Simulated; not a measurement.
# Te6Rb2Hf2Ag2, a composed functional: a self-consistent calculation at fixed positions

Program: an electronic-structure code (development build), plane waves with its own PAW datasets. The cell is a known structure type with other elements put in, at an estimated volume, with no exact symmetry. It was generated, and needn't be a real material.

## Input

Lengths are in Å, energies in eV and positions fractional. Keys for the starting density, mixing and convergence are left out.

```yaml
crystal:
  lattice:
    - [9.15304687, -0.009247, -0.125491]
    - [-0.00433337, 4.10731299, 0.1118087]
    - [-4.19052189, 0.2723057, 10.5976228]
  atoms:
    - { symbol: Te, position: [0.103554, 0.714062, 0.85789] }
    - { symbol: Te, position: [0.88956, 0.270158, 0.131185] }
    - { symbol: Rb, position: [0.742613, 0.231178, 0.70191] }
    - { symbol: Rb, position: [0.268803, 0.754869, 0.284214] }
    - { symbol: Te, position: [0.44962, 0.225823, 0.121212] }
    - { symbol: Te, position: [0.553152, 0.735743, 0.885467] }
    - { symbol: Hf, position: [0.72199, 0.756568, 0.172219] }
    - { symbol: Hf, position: [0.285012, 0.249394, 0.834625] }
    - { symbol: Te, position: [0.722392, 0.739449, 0.425009] }
    - { symbol: Te, position: [0.283656, 0.187704, 0.577162] }
    - { symbol: Ag, position: [0.08212, 0.719952, 0.59962] }
    - { symbol: Ag, position: [0.93251, 0.225182, 0.400493] }
kpoints:
  mp_grid: { grid: [2, 5, 2], shift: [0.0, 0.5, 0.5] }
magnetization:
  spin_polarized: false
scf:
  occupations: { method: fermi_dirac }
  lower_state_search: "off"
hamiltonian:
  pseudopotentials: { kind: paw }
  xc:
    exchange: { pbe: { weight: 1.0, kappa: 0.607, mu: 0.2112 } }
    correlation: pbe
basis:
  ecutwfc: 420
```

## Result

- Free energy: -94895.1632 eV per cell, -7907.9303 eV per atom (its zero depends on the PAW datasets)
- Energy extrapolated to zero smearing: -94895.1566 eV per cell
- Valence electrons: 204
- k-points at the start of the run: 10
- Spin: not polarised

Electrons near each atom are the smooth valence density's integral over a sphere (radii in Å: Te 1.40, Rb 1.40, Hf 1.40, Ag 1.40). The spheres may overlap, only waves up to 11 Å⁻¹ are summed, and the values aren't ionic charges.

| Atom | Electrons |
|---|---|
| Te 1 | 14.29 |
| Te 2 | 14.27 |
| Rb 3 | 7.45 |
| Rb 4 | 7.45 |
| Te 5 | 14.15 |
| Te 6 | 14.14 |
| Hf 7 | 23.88 |
| Hf 8 | 23.86 |
| Te 9 | 14.14 |
| Te 10 | 14.13 |
| Ag 11 | 18.04 |
| Ag 12 | 18.00 |

Long-wave Fourier components of the smooth valence density, as its integral over the cell times exp(-iG·r), in electrons:

| h k l | d, Å | Re | Im |
|---|---|---|---|
| 0 0 1 | 10.528 | 5.80 | -0.30 |
| 1 0 0 | 8.465 | 10.4 | -0.36 |
| 1 0 -1 | 8.323 | -87.7 | 0.32 |
| 1 0 1 | 5.632 | 24.6 | 0.90 |
| 1 0 -2 | 5.508 | -9.71 | -0.04 |
| 0 0 2 | 5.264 | -10.7 | -0.58 |
| 2 0 -1 | 4.576 | -18.9 | 1.81 |
| 2 0 0 | 4.232 | -29.3 | 1.59 |
| 2 0 -2 | 4.162 | 16.2 | -3.58 |
| 0 1 0 | 4.103 | 1.58 | 0.68 |
| 0 1 1 | 3.893 | 1.39 | -4.99 |
| 1 0 2 | 3.860 | 20.4 | 0.27 |
| 1 0 -3 | 3.793 | -28.4 | 4.75 |
| 0 1 -1 | 3.757 | -10.5 | 2.22 |

This state isn't known to be the ground state.
